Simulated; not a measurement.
# Mg8Cd8, a composed functional: a self-consistent calculation at fixed positions

Program: an electronic-structure code (development build), plane waves with its own PAW datasets. The cell is a known structure type with other elements put in, at an estimated volume. It was generated, and needn't be a real material.

## Input

Lengths are in Å, energies in eV and positions fractional. Keys for the starting density, mixing and convergence are left out.

```yaml
crystal:
  lattice:
    - [0.0, 3.625339, 0.0]
    - [5.831408, -1.812669, 0.0]
    - [0.844209, 0.0, -16.326599]
  atoms:
    - { symbol: Mg, position: [0.0012, 0.0024, 0.8963] }
    - { symbol: Mg, position: [0.9988, 0.9976, 0.1037] }
    - { symbol: Cd, position: [0.1101, 0.2202, 0.5592] }
    - { symbol: Cd, position: [0.8899, 0.7798, 0.4408] }
    - { symbol: Cd, position: [0.6391, 0.2782, 0.9442] }
    - { symbol: Cd, position: [0.3609, 0.7218, 0.0558] }
    - { symbol: Cd, position: [0.3932, 0.7864, 0.6374] }
    - { symbol: Cd, position: [0.6068, 0.2136, 0.3626] }
    - { symbol: Mg, position: [0.6977, 0.3954, 0.7587] }
    - { symbol: Mg, position: [0.3023, 0.6046, 0.2413] }
    - { symbol: Mg, position: [0.0535, 0.107, 0.7459] }
    - { symbol: Mg, position: [0.9465, 0.893, 0.2541] }
    - { symbol: Mg, position: [0.2524, 0.5048, 0.3914] }
    - { symbol: Mg, position: [0.7476, 0.4952, 0.6086] }
    - { symbol: Cd, position: [0.3606, 0.7212, 0.8499] }
    - { symbol: Cd, position: [0.6394, 0.2788, 0.1501] }
kpoints:
  mp_grid: { grid: [5, 3, 2], shift: [0.0, 0.0, 0.0] }
magnetization:
  spin_polarized: false
scf:
  occupations: { method: fermi_dirac }
  lower_state_search: "off"
hamiltonian:
  pseudopotentials: { kind: paw }
  xc: { exchange: r2scan, correlation: pbe }
basis:
  ecutwfc: 500
```

## Result

- Free energy: -81543.8102 eV per cell, -5096.4881 eV per atom (its zero depends on the PAW datasets)
- Energy extrapolated to zero smearing: -81543.7041 eV per cell
- Valence electrons: 240
- k-points at the start of the run: 16
- Spin: not polarised

Electrons near each atom are the smooth valence density's integral over a sphere (radii in Å: Mg 1.40, Cd 1.40). The spheres may overlap, only waves up to 11 Å⁻¹ are summed, and the values aren't ionic charges.

| Atom | Electrons |
|---|---|
| Mg 1 | 9.23 |
| Mg 2 | 9.23 |
| Cd 3 | 18.79 |
| Cd 4 | 18.79 |
| Cd 5 | 18.76 |
| Cd 6 | 18.76 |
| Cd 7 | 18.79 |
| Cd 8 | 18.79 |
| Mg 9 | 9.07 |
| Mg 10 | 9.07 |
| Mg 11 | 9.06 |
| Mg 12 | 9.06 |
| Mg 13 | 9.26 |
| Mg 14 | 9.26 |
| Cd 15 | 18.80 |
| Cd 16 | 18.80 |

Long-wave Fourier components of the smooth valence density, as its integral over the cell times exp(-iG·r), in electrons:

| h k l | d, Å | Re | Im |
|---|---|---|---|
| 0 0 1 | 16.327 | -1.23 | 0.00 |
| 0 0 2 | 8.163 | 10.3 | 0.00 |
| 0 1 0 | 5.824 | 1.82 | 0.00 |
| 0 1 1 | 5.577 | -1.70 | 0.00 |
| 0 0 3 | 5.442 | -1.58 | 0.00 |
| 0 1 -1 | 5.398 | 13.0 | 0.00 |
| 0 1 2 | 4.861 | 2.13 | 0.00 |
| 0 1 -2 | 4.629 | 1.64 | 0.00 |
| 0 1 3 | 4.083 | 6.14 | 0.00 |
| 0 0 4 | 4.082 | -45.0 | 0.00 |
| 0 1 -3 | 3.878 | -14.3 | 0.00 |
| 1 0 0 | 3.462 | -14.0 | 0.00 |
| 1 -1 0 | 3.462 | -14.0 | 0.00 |
| 0 1 4 | 3.427 | 5.37 | 0.00 |

This state isn't known to be the ground state.
